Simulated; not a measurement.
# AgZn, BLYP: a self-consistent calculation at fixed positions

Program: an electronic-structure code (development build), plane waves with its own PAW datasets. The cell matches entry 1509567 of the Crystallography Open Database, at 1.100 times its volume per atom.

## Input

Lengths are in Å, energies in eV and positions fractional. Keys for the starting density, mixing and convergence are left out.

```yaml
crystal:
  lattice:
    - [3.188052, 0.0, 0.0]
    - [0.0, 3.188052, 0.0]
    - [0.0, 0.0, 3.188052]
  atoms:
    - { symbol: Ag, position: [0.0, 0.0, 0.0] }
    - { symbol: Zn, position: [0.5, 0.5, 0.5] }
kpoints:
  mp_grid: { grid: [6, 6, 6], shift: [0.5, 0.5, 0.5] }
magnetization:
  spin_polarized: false
scf:
  occupations: { method: cold, width: 0.1305 }
  lower_state_search: "off"
hamiltonian:
  pseudopotentials: { kind: paw }
  xc: blyp
basis:
  ecutwfc: 420
```

## Result

- Free energy: -10934.2161 eV per cell, -5467.1081 eV per atom (its zero depends on the PAW datasets)
- Energy extrapolated to zero smearing: -10934.2157 eV per cell
- Valence electrons: 31
- k-points at the start of the run: 10
- Spin: not polarised

Electrons near each atom are the smooth valence density's integral over a sphere (radii in Å: Ag 1.40, Zn 1.40). The spheres may overlap, only waves up to 11 Å⁻¹ are summed, and the values aren't ionic charges.

| Atom | Electrons |
|---|---|
| Ag 1 | 18.15 |
| Zn 2 | 11.27 |

Long-wave Fourier components of the smooth valence density, as its integral over the cell times exp(-iG·r), in electrons:

| h k l | d, Å | Re | Im |
|---|---|---|---|
| 0 0 1 | 3.188 | 4.46 | 0.00 |
| 0 1 0 | 3.188 | 4.46 | 0.00 |
| 1 0 0 | 3.188 | 4.46 | 0.00 |
| 0 1 1 | 2.254 | 16.7 | 0.00 |
| 0 1 -1 | 2.254 | 16.7 | 0.00 |
| 1 0 1 | 2.254 | 16.7 | 0.00 |
| 1 0 -1 | 2.254 | 16.7 | 0.00 |
| 1 1 0 | 2.254 | 16.7 | 0.00 |
| 1 -1 0 | 2.254 | 16.7 | 0.00 |
| 1 1 1 | 1.841 | 1.44 | 0.00 |
| 1 1 -1 | 1.841 | 1.44 | 0.00 |
| 1 -1 1 | 1.841 | 1.44 | 0.00 |
| 1 -1 -1 | 1.841 | 1.44 | 0.00 |
| 0 0 2 | 1.594 | 10.9 | 0.00 |

This state isn't known to be the ground state.
